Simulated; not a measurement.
# YSn2Al2, r2SCAN: a self-consistent calculation at fixed positions

Program: an electronic-structure code (development build), plane waves with its own PAW datasets. The cell is a known structure type with other elements put in, then strained and with its atoms displaced. It was generated, and needn't be a real material.

## Input

Lengths are in Å, energies in eV and positions fractional. Keys for the starting density, mixing and convergence are left out.

```yaml
crystal:
  lattice:
    - [4.414545, 0.15794, 0.018972]
    - [-2.070493, 3.796181, 0.097706]
    - [0.030224, 0.197185, 7.236611]
  atoms:
    - { symbol: "Y", position: [0.977943, 0.039998, 0.988739] }
    - { symbol: Sn, position: [0.326847, 0.639446, 0.267392] }
    - { symbol: Sn, position: [0.687512, 0.336012, 0.755186] }
    - { symbol: Al, position: [0.345416, 0.673537, 0.676657] }
    - { symbol: Al, position: [0.671623, 0.309814, 0.36336] }
kpoints:
  mp_grid: { grid: [5, 5, 3], shift: [0.0, 0.0, 0.0] }
magnetization:
  spin_polarized: false
scf:
  occupations: { method: fermi_dirac }
  lower_state_search: "off"
hamiltonian:
  pseudopotentials: { kind: paw }
  xc: r2scan
basis:
  ecutwfc: 500
```

## Result

- Free energy: -17018.3914 eV per cell, -3403.6783 eV per atom (its zero depends on the PAW datasets)
- Energy extrapolated to zero smearing: -17018.3586 eV per cell
- Valence electrons: 45
- k-points at the start of the run: 38
- Spin: not polarised

Electrons near each atom are the smooth valence density's integral over a sphere (radii in Å: Y 1.40, Sn 1.40, Al 1.40). The spheres may overlap, only waves up to 11 Å⁻¹ are summed, and the values aren't ionic charges.

| Atom | Electrons |
|---|---|
| Y 1 | 8.86 |
| Sn 2 | 12.49 |
| Sn 3 | 12.63 |
| Al 4 | 2.06 |
| Al 5 | 2.02 |

Long-wave Fourier components of the smooth valence density, as its integral over the cell times exp(-iG·r), in electrons:

| h k l | d, Å | Re | Im |
|---|---|---|---|
| 0 0 1 | 7.228 | 5.88 | 1.04 |
| 1 0 0 | 3.950 | -2.94 | 1.39 |
| 0 1 0 | 3.864 | -5.87 | -2.62 |
| 1 -1 0 | 3.716 | -4.59 | 3.76 |
| 0 0 2 | 3.614 | -13.2 | 3.79 |
| 1 0 1 | 3.515 | -8.82 | 2.93 |
| 0 1 1 | 3.487 | 20.6 | -0.94 |
| 1 0 -1 | 3.419 | 22.0 | 0.78 |
| 1 -1 -1 | 3.334 | -8.30 | 2.68 |
| 0 1 -1 | 3.333 | -7.17 | -3.71 |
| 1 -1 1 | 3.276 | 19.9 | -0.30 |
| 0 1 2 | 2.714 | 12.8 | -1.08 |
| 1 0 2 | 2.711 | 11.3 | 0.00 |
| 1 0 -2 | 2.624 | 9.85 | 0.53 |

This state isn't known to be the ground state.
